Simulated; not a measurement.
# Rh3BLu, PBE: a self-consistent calculation at fixed positions

Program: an electronic-structure code (development build), plane waves with its own PAW datasets. The cell is disordered. It was generated, and needn't be a real material.

## Input

Lengths are in Å, energies in eV and positions fractional. Keys for the starting density, mixing and convergence are left out.

```yaml
crystal:
  lattice:
    - [3.99291, 0.148205, -0.517898]
    - [0.468464, 4.15919, -0.454615]
    - [-0.820321, 0.204127, 4.686357]
  atoms:
    - { symbol: Rh, position: [0.849667, 0.135353, 0.341531] }
    - { symbol: Rh, position: [0.355902, 0.735944, 0.283162] }
    - { symbol: Rh, position: [0.403565, 0.029673, 0.867432] }
    - { symbol: B, position: [0.238827, 0.4337, 0.573353] }
    - { symbol: Lu, position: [0.834537, 0.468792, 0.863682] }
kpoints:
  mp_grid: { grid: [5, 4, 4], shift: [0.0, 0.5, 0.0] }
magnetization:
  spin_polarized: false
scf:
  occupations: { method: fermi_dirac }
  lower_state_search: "off"
hamiltonian:
  pseudopotentials: { kind: paw }
  xc: pbe
basis:
  ecutwfc: 420
```

## Result

- Free energy: -34096.9527 eV per cell, -6819.3905 eV per atom (its zero depends on the PAW datasets)
- Energy extrapolated to zero smearing: -34096.8881 eV per cell
- Valence electrons: 79
- k-points at the start of the run: 40
- Spin: not polarised

Electrons near each atom are the smooth valence density's integral over a sphere (radii in Å: Rh 1.40, B 1.15, Lu 1.40). The spheres may overlap, only waves up to 11 Å⁻¹ are summed, and the values aren't ionic charges.

| Atom | Electrons |
|---|---|
| Rh 1 | 16.44 |
| Rh 2 | 16.40 |
| Rh 3 | 16.53 |
| B 4 | 2.84 |
| Lu 5 | 23.25 |

Long-wave Fourier components of the smooth valence density, as its integral over the cell times exp(-iG·r), in electrons:

| h k l | d, Å | Re | Im |
|---|---|---|---|
| 0 0 1 | 4.546 | 10.6 | 1.82 |
| 0 1 0 | 4.153 | -1.04 | -4.01 |
| 1 0 0 | 3.809 | -0.80 | 8.03 |
| 1 0 -1 | 3.447 | 4.66 | 2.88 |
| 0 1 -1 | 3.125 | -14.8 | 9.81 |
| 1 1 0 | 3.031 | 3.63 | -24.4 |
| 0 1 1 | 3.010 | 1.46 | -11.4 |
| 1 1 -1 | 2.886 | -26.7 | 15.0 |
| 1 -1 0 | 2.627 | -25.7 | -1.84 |
| 1 0 1 | 2.578 | -8.44 | 4.83 |
| 1 -1 -1 | 2.468 | -34.5 | -14.3 |
| 0 0 2 | 2.273 | -12.9 | 31.9 |
| 1 1 1 | 2.268 | -4.75 | -33.1 |
| 1 0 -2 | 2.258 | 13.6 | -1.33 |

This state isn't known to be the ground state.
